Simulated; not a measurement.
# F8Ba2Cu2, PBE: a self-consistent calculation at fixed positions

Program: an electronic-structure code (development build), plane waves with its own PAW datasets. The cell matches entry 1534092 of the Crystallography Open Database, at 0.986 times its volume per atom.

## Input

Lengths are in Å, energies in eV and positions fractional. Keys for the starting density, mixing and convergence are left out.

```yaml
crystal:
  lattice:
    - [4.455636, 0.0, 0.0]
    - [2.227818, -6.954217, 0.0]
    - [0.0, 0.0, -5.525745]
  atoms:
    - { symbol: F, position: [0.9321, 0.1358, 0.965] }
    - { symbol: F, position: [0.0679, 0.8642, 0.465] }
    - { symbol: F, position: [0.4812, 0.0376, 0.6635] }
    - { symbol: F, position: [0.5188, 0.9624, 0.1635] }
    - { symbol: F, position: [0.302, 0.396, 0.7573] }
    - { symbol: F, position: [0.698, 0.604, 0.2573] }
    - { symbol: F, position: [0.3291, 0.3418, 0.245] }
    - { symbol: F, position: [0.6709, 0.6582, 0.745] }
    - { symbol: Ba, position: [0.137, 0.726, 0.0] }
    - { symbol: Ba, position: [0.863, 0.274, 0.5] }
    - { symbol: Cu, position: [0.4074, 0.1852, 0.9761] }
    - { symbol: Cu, position: [0.5926, 0.8148, 0.4761] }
kpoints:
  mp_grid: { grid: [4, 3, 3], shift: [0.0, 0.0, 0.5] }
magnetization:
  spin_polarized: false
scf:
  occupations: { method: fermi_dirac }
  lower_state_search: "off"
hamiltonian:
  pseudopotentials: { kind: paw }
  xc: pbe
basis:
  ecutwfc: 420
```

## Result

- Free energy: -31626.2124 eV per cell, -2635.5177 eV per atom (its zero depends on the PAW datasets)
- Energy extrapolated to zero smearing: -31626.1445 eV per cell
- Valence electrons: 114
- k-points at the start of the run: 14
- Spin: not polarised

Electrons near each atom are the smooth valence density's integral over a sphere (radii in Å: F 0.96, Ba 1.40, Cu 1.40). The spheres may overlap, only waves up to 11 Å⁻¹ are summed, and the values aren't ionic charges.

| Atom | Electrons |
|---|---|
| F 1 | 6.68 |
| F 2 | 6.68 |
| F 3 | 6.72 |
| F 4 | 6.72 |
| F 5 | 6.72 |
| F 6 | 6.72 |
| F 7 | 6.73 |
| F 8 | 6.73 |
| Ba 9 | 7.33 |
| Ba 10 | 7.33 |
| Cu 11 | 19.18 |
| Cu 12 | 19.18 |

Long-wave Fourier components of the smooth valence density, as its integral over the cell times exp(-iG·r), in electrons:

| h k l | d, Å | Re | Im |
|---|---|---|---|
| 0 1 0 | 6.954 | 15.6 | 0.00 |
| 0 1 1 | 4.326 | 6.18 | -26.9 |
| 0 1 -1 | 4.326 | -6.18 | -26.9 |
| 1 0 0 | 4.243 | -30.8 | 0.00 |
| 1 1 0 | 4.243 | -30.8 | 0.00 |
| 0 2 0 | 3.477 | -22.2 | 0.00 |
| 1 0 1 | 3.365 | 3.37 | -18.1 |
| 1 0 -1 | 3.365 | -3.37 | -18.1 |
| 1 1 1 | 3.365 | -3.37 | 18.1 |
| 1 1 -1 | 3.365 | 3.37 | 18.1 |
| 1 2 0 | 3.212 | 12.1 | 0.00 |
| 1 -1 0 | 3.212 | 12.1 | 0.00 |
| 0 2 1 | 2.943 | 9.20 | -29.8 |
| 0 2 -1 | 2.943 | -9.20 | -29.8 |

This state isn't known to be the ground state.
